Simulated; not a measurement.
# Mo2F6, PBE with spin-orbit coupling: a self-consistent calculation at fixed positions

Program: an electronic-structure code (development build), plane waves with its own PAW datasets. The cell is a known structure type with other elements put in, at an estimated volume. It was generated, and needn't be a real material.

## Input

Lengths are in Å, energies in eV and positions fractional. Keys for the starting density, mixing and convergence are left out.

```yaml
crystal:
  lattice:
    - [2.328596, -1.650562, -4.191532]
    - [0.0, 2.854252, -4.191532]
    - [3.193121, 1.650562, 4.191532]
  atoms:
    - { symbol: Mo, position: [0.0, 0.0, 0.0], spin: 2, spin_axis: [0.57828, 0.29892, 0.7591] }
    - { symbol: Mo, position: [0.5, 0.5, 0.5], spin: 2, spin_axis: [0.57828, 0.29892, 0.7591] }
    - { symbol: F, position: [0.9, 0.6, 0.75] }
    - { symbol: F, position: [0.25, 0.9, 0.75] }
    - { symbol: F, position: [0.6, 0.25, 0.75] }
    - { symbol: F, position: [0.1, 0.4, 0.25] }
    - { symbol: F, position: [0.75, 0.1, 0.25] }
    - { symbol: F, position: [0.4, 0.75, 0.25] }
kpoints:
  mp_grid: { grid: [4, 4, 4], shift: [0.0, 0.0, 0.5] }
magnetization:
  noncollinear: true
  spin_orbit: true
scf:
  occupations: { method: fermi_dirac, width: 0.0565 }
hamiltonian:
  pseudopotentials: { kind: paw_fr }
  xc: pbe
basis:
  ecutwfc: 420
```

## Result

- Free energy: -14765.4495 eV per cell, -1845.6812 eV per atom (its zero depends on the PAW datasets)
- Energy extrapolated to zero smearing: -14765.4495 eV per cell
- Valence electrons: 70
- k-points at the start of the run: 20
- Spin: spinor wavefunctions
- Total spin moment of the cell: about (-0.1, 0.0, 0.2) μB

Electrons near each atom are the smooth valence density's integral over a sphere (radii in Å: Mo 1.40, F 0.96). The spheres may overlap, only waves up to 11 Å⁻¹ are summed, and the values aren't ionic charges. The spin moments are the program's own, under a smooth weight round each atom that overlaps its neighbours', so an atom can show some of a neighbour's spin and they needn't add up to the total.

| Atom | Electrons | Spin moment (x, y, z), μB |
|---|---|---|
| Mo 1 | 12.91 | 0.86, -1.71, 0.09 |
| Mo 2 | 12.91 | -0.90, 1.69, 0.09 |
| F 3 | 6.77 | 0.00, 0.00, 0.01 |
| F 4 | 6.77 | 0.00, 0.00, 0.01 |
| F 5 | 6.77 | 0.00, 0.00, 0.01 |
| F 6 | 6.77 | 0.00, 0.00, 0.01 |
| F 7 | 6.77 | 0.00, 0.00, 0.01 |
| F 8 | 6.77 | 0.00, 0.00, 0.01 |

Long-wave Fourier components of the smooth valence density, as its integral over the cell times exp(-iG·r), in electrons:

| h k l | d, Å | Re | Im |
|---|---|---|---|
| 1 1 0 | 3.724 | 20.3 | 0.00 |
| 0 1 -1 | 3.724 | 20.3 | 0.00 |
| 1 0 -1 | 3.724 | 20.3 | 0.00 |
| 0 1 1 | 2.742 | 12.1 | 0.00 |
| 1 0 1 | 2.742 | 12.1 | 0.00 |
| 1 1 -2 | 2.742 | 12.1 | 0.00 |
| 1 -1 0 | 2.535 | -1.80 | 0.00 |
| 1 2 -1 | 2.535 | -1.80 | 0.00 |
| 2 1 -1 | 2.535 | -1.80 | 0.00 |
| 0 0 2 | 2.341 | -16.2 | 0.00 |
| 1 -1 1 | 2.229 | 22.8 | 0.00 |
| 1 -1 -1 | 2.229 | -22.8 | 0.00 |
| 1 2 0 | 2.229 | 22.8 | 0.00 |
| 2 1 0 | 2.229 | -22.8 | 0.00 |

This state isn't known to be the ground state.
